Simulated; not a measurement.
# Tm2Zn4, a composed functional: a self-consistent calculation at fixed positions

Program: an electronic-structure code (development build), plane waves with its own PAW datasets. The cell is a known structure type with other elements put in, at an estimated volume. It was generated, and needn't be a real material.

## Input

Lengths are in Å, energies in eV and positions fractional. Keys for the starting density, mixing and convergence are left out.

```yaml
crystal:
  lattice:
    - [0.0, 4.032775, 4.032775]
    - [4.032775, 0.0, 4.032775]
    - [4.032775, 4.032775, 0.0]
  atoms:
    - { symbol: Tm, position: [0.0, 0.0, 0.0] }
    - { symbol: Tm, position: [0.25, 0.25, 0.25] }
    - { symbol: Zn, position: [0.625, 0.625, 0.625] }
    - { symbol: Zn, position: [0.125, 0.625, 0.625] }
    - { symbol: Zn, position: [0.625, 0.625, 0.125] }
    - { symbol: Zn, position: [0.625, 0.125, 0.625] }
kpoints:
  mp_grid: { grid: [4, 4, 4], shift: [0.0, 0.0, 0.0] }
magnetization:
  spin_polarized: false
scf:
  occupations: { method: cold, width: 0.0609 }
  lower_state_search: "off"
hamiltonian:
  pseudopotentials: { kind: paw }
  xc: { exchange: rpbe, correlation: pbe }
basis:
  ecutwfc: 420
```

## Result

- Free energy: -39145.8824 eV per cell, -6524.3137 eV per atom (its zero depends on the PAW datasets)
- Energy extrapolated to zero smearing: -39145.9126 eV per cell
- Valence electrons: 94
- k-points at the start of the run: 8
- Spin: not polarised

Electrons near each atom are the smooth valence density's integral over a sphere (radii in Å: Tm 1.40, Zn 1.40). The spheres may overlap, only waves up to 11 Å⁻¹ are summed, and the values aren't ionic charges.

| Atom | Electrons |
|---|---|
| Tm 1 | 20.73 |
| Tm 2 | 20.73 |
| Zn 3 | 11.04 |
| Zn 4 | 11.04 |
| Zn 5 | 11.04 |
| Zn 6 | 11.04 |

Long-wave Fourier components of the smooth valence density, as its integral over the cell times exp(-iG·r), in electrons:

| h k l | d, Å | Re | Im |
|---|---|---|---|
| 0 0 1 | 4.657 | 4.73 | -4.73 |
| 0 1 0 | 4.657 | 4.73 | -4.73 |
| 1 0 0 | 4.657 | 4.73 | -4.73 |
| 1 1 1 | 4.657 | 4.73 | 4.73 |
| 0 1 -1 | 2.852 | 30.6 | 0.00 |
| 1 0 -1 | 2.852 | 30.6 | 0.00 |
| 1 1 2 | 2.852 | 30.6 | 0.00 |
| 1 2 1 | 2.852 | 30.6 | 0.00 |
| 1 -1 0 | 2.852 | 30.6 | 0.00 |
| 2 1 1 | 2.852 | 30.6 | 0.00 |
| 0 1 2 | 2.432 | 24.3 | 24.3 |
| 0 2 1 | 2.432 | 24.3 | 24.3 |
| 1 0 2 | 2.432 | 24.3 | 24.3 |
| 1 1 -1 | 2.432 | 24.3 | -24.3 |

This state isn't known to be the ground state.
